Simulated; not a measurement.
# Ni5Tm2B4, PBEsol: a self-consistent calculation at fixed positions

Program: an electronic-structure code (development build), plane waves with its own PAW datasets. The cell is a known structure type with other elements put in, then strained and with its atoms displaced. It was generated, and needn't be a real material.

## Input

Lengths are in Å, energies in eV and positions fractional. Keys for the starting density, mixing and convergence are left out.

```yaml
crystal:
  lattice:
    - [-0.032867, 5.151197, 0.012143]
    - [4.591548, -2.605461, 0.019876]
    - [1.049086, 2.555785, -5.560145]
  atoms:
    - { symbol: Ni, position: [0.457009, 0.300249, 0.866227] }
    - { symbol: Ni, position: [0.036155, 0.70131, 0.135961] }
    - { symbol: Ni, position: [0.532297, 0.705609, 0.137903] }
    - { symbol: Ni, position: [0.958372, 0.287093, 0.860493] }
    - { symbol: Tm, position: [0.083131, 0.832282, 0.665912] }
    - { symbol: Tm, position: [0.91297, 0.163501, 0.332033] }
    - { symbol: B, position: [0.390436, 0.606589, 0.832899] }
    - { symbol: B, position: [0.611702, 0.393046, 0.165392] }
    - { symbol: B, position: [0.465521, 0.058763, 0.138717] }
    - { symbol: B, position: [0.534704, 0.941563, 0.861186] }
    - { symbol: Ni, position: [0.496026, 0.499295, 0.505536] }
kpoints:
  mp_grid: { grid: [5, 4, 3], shift: [0.0, 0.5, 0.5] }
magnetization:
  spin_polarized: false
scf:
  occupations: { method: fermi_dirac, width: 0.0313 }
  lower_state_search: "off"
hamiltonian:
  pseudopotentials: { kind: paw }
  xc: pbesol
basis:
  ecutwfc: 420
```

## Result

- Free energy: -55229.8314 eV per cell, -5020.8938 eV per atom (its zero depends on the PAW datasets)
- Energy extrapolated to zero smearing: -55229.7465 eV per cell
- Valence electrons: 148
- k-points at the start of the run: 30
- Spin: not polarised

Electrons near each atom are the smooth valence density's integral over a sphere (radii in Å: Ni 1.38, Tm 1.40, B 1.15). The spheres may overlap, only waves up to 11 Å⁻¹ are summed, and the values aren't ionic charges.

| Atom | Electrons |
|---|---|
| Ni 1 | 18.28 |
| Ni 2 | 18.24 |
| Ni 3 | 18.25 |
| Ni 4 | 18.25 |
| Tm 5 | 20.90 |
| Tm 6 | 20.90 |
| B 7 | 3.53 |
| B 8 | 3.46 |
| B 9 | 3.40 |
| B 10 | 3.39 |
| Ni 11 | 18.01 |

Long-wave Fourier components of the smooth valence density, as its integral over the cell times exp(-iG·r), in electrons:

| h k l | d, Å | Re | Im |
|---|---|---|---|
| 0 0 1 | 5.572 | 12.0 | 0.41 |
| 0 1 0 | 4.498 | -13.6 | 0.04 |
| 1 -1 0 | 4.312 | 13.4 | 1.44 |
| 1 0 1 | 4.259 | 12.9 | -0.04 |
| 1 -1 1 | 4.036 | 9.64 | 1.82 |
| 1 0 0 | 4.013 | 9.08 | -0.46 |
| 0 1 1 | 3.861 | 9.88 | -0.89 |
| 0 1 -1 | 3.224 | -17.6 | 0.15 |
| 1 -1 -1 | 3.007 | -37.6 | -1.45 |
| 1 0 2 | 2.980 | -39.2 | -0.42 |
| 0 0 2 | 2.786 | -11.7 | -1.13 |
| 1 -1 2 | 2.738 | -15.9 | -0.48 |
| 1 0 -1 | 2.737 | -16.4 | -0.19 |
| 1 -2 0 | 2.632 | -39.0 | 2.35 |

This state isn't known to be the ground state.
